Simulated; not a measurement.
# Se4Nb2NaTi, r2SCAN: a self-consistent calculation at fixed positions

Program: an electronic-structure code (development build), plane waves with its own PAW datasets. The cell is a crystal's, with a point defect. It was generated, and needn't be a real material.

## Input

Lengths are in Å, energies in eV and positions fractional. Keys for the starting density, mixing and convergence are left out.

```yaml
crystal:
  lattice:
    - [1.71182, 2.985291, -0.001144]
    - [-1.712575, 2.985727, -0.010195]
    - [0.04001, -0.028941, 15.141244]
  atoms:
    - { symbol: Se, position: [0.35313, 0.356023, 0.134385] }
    - { symbol: Se, position: [0.676946, 0.71451, 0.642039] }
    - { symbol: Se, position: [0.291781, 0.38056, 0.35953] }
    - { symbol: Se, position: [0.669738, 0.711879, 0.859212] }
    - { symbol: Nb, position: [0.988228, 0.99149, 0.256366] }
    - { symbol: Nb, position: [0.978384, 0.037062, 0.756252] }
    - { symbol: Na, position: [0.013295, 0.990296, 0.9979] }
    - { symbol: Ti, position: [0.976379, 0.032936, 0.50137] }
kpoints:
  mp_grid: { grid: [6, 6, 2], shift: [0.5, 0.5, 0.0] }
magnetization:
  spin_polarized: false
scf:
  occupations: { method: fermi_dirac, width: 0.1167 }
  lower_state_search: "off"
hamiltonian:
  pseudopotentials: { kind: paw }
  xc: r2scan
basis:
  ecutwfc: 500
```

## Result

- Free energy: -35039.7367 eV per cell, -4379.9671 eV per atom (its zero depends on the PAW datasets)
- Energy extrapolated to zero smearing: -35039.6628 eV per cell
- Valence electrons: 111
- k-points at the start of the run: 36
- Spin: not polarised

Electrons near each atom are the smooth valence density's integral over a sphere (radii in Å: Se 1.40, Nb 1.40, Na 1.40, Ti 1.40). The spheres may overlap, only waves up to 11 Å⁻¹ are summed, and the values aren't ionic charges.

| Atom | Electrons |
|---|---|
| Se 1 | 15.18 |
| Se 2 | 15.25 |
| Se 3 | 15.38 |
| Se 4 | 15.39 |
| Nb 5 | 11.43 |
| Nb 6 | 11.51 |
| Na 7 | 8.34 |
| Ti 8 | 10.47 |

Long-wave Fourier components of the smooth valence density, as its integral over the cell times exp(-iG·r), in electrons:

| h k l | d, Å | Re | Im |
|---|---|---|---|
| 0 0 1 | 15.141 | -2.32 | 0.72 |
| 0 0 2 | 7.571 | -14.5 | 1.71 |
| 0 0 3 | 5.047 | -1.10 | -1.25 |
| 0 0 4 | 3.785 | -13.9 | -4.05 |
| 0 0 5 | 3.028 | -3.29 | -0.22 |
| 1 1 0 | 2.986 | 2.79 | 5.53 |
| 0 1 0 | 2.971 | 7.12 | 2.98 |
| 1 0 0 | 2.970 | 7.49 | 2.01 |
| 1 1 -1 | 2.931 | -26.2 | 7.21 |
| 1 1 1 | 2.927 | 28.5 | -5.80 |
| 0 1 -1 | 2.919 | 26.3 | -6.33 |
| 1 0 1 | 2.916 | -32.6 | -1.33 |
| 1 0 -1 | 2.913 | 26.2 | -0.16 |
| 0 1 1 | 2.912 | -26.0 | 8.04 |

This state isn't known to be the ground state.
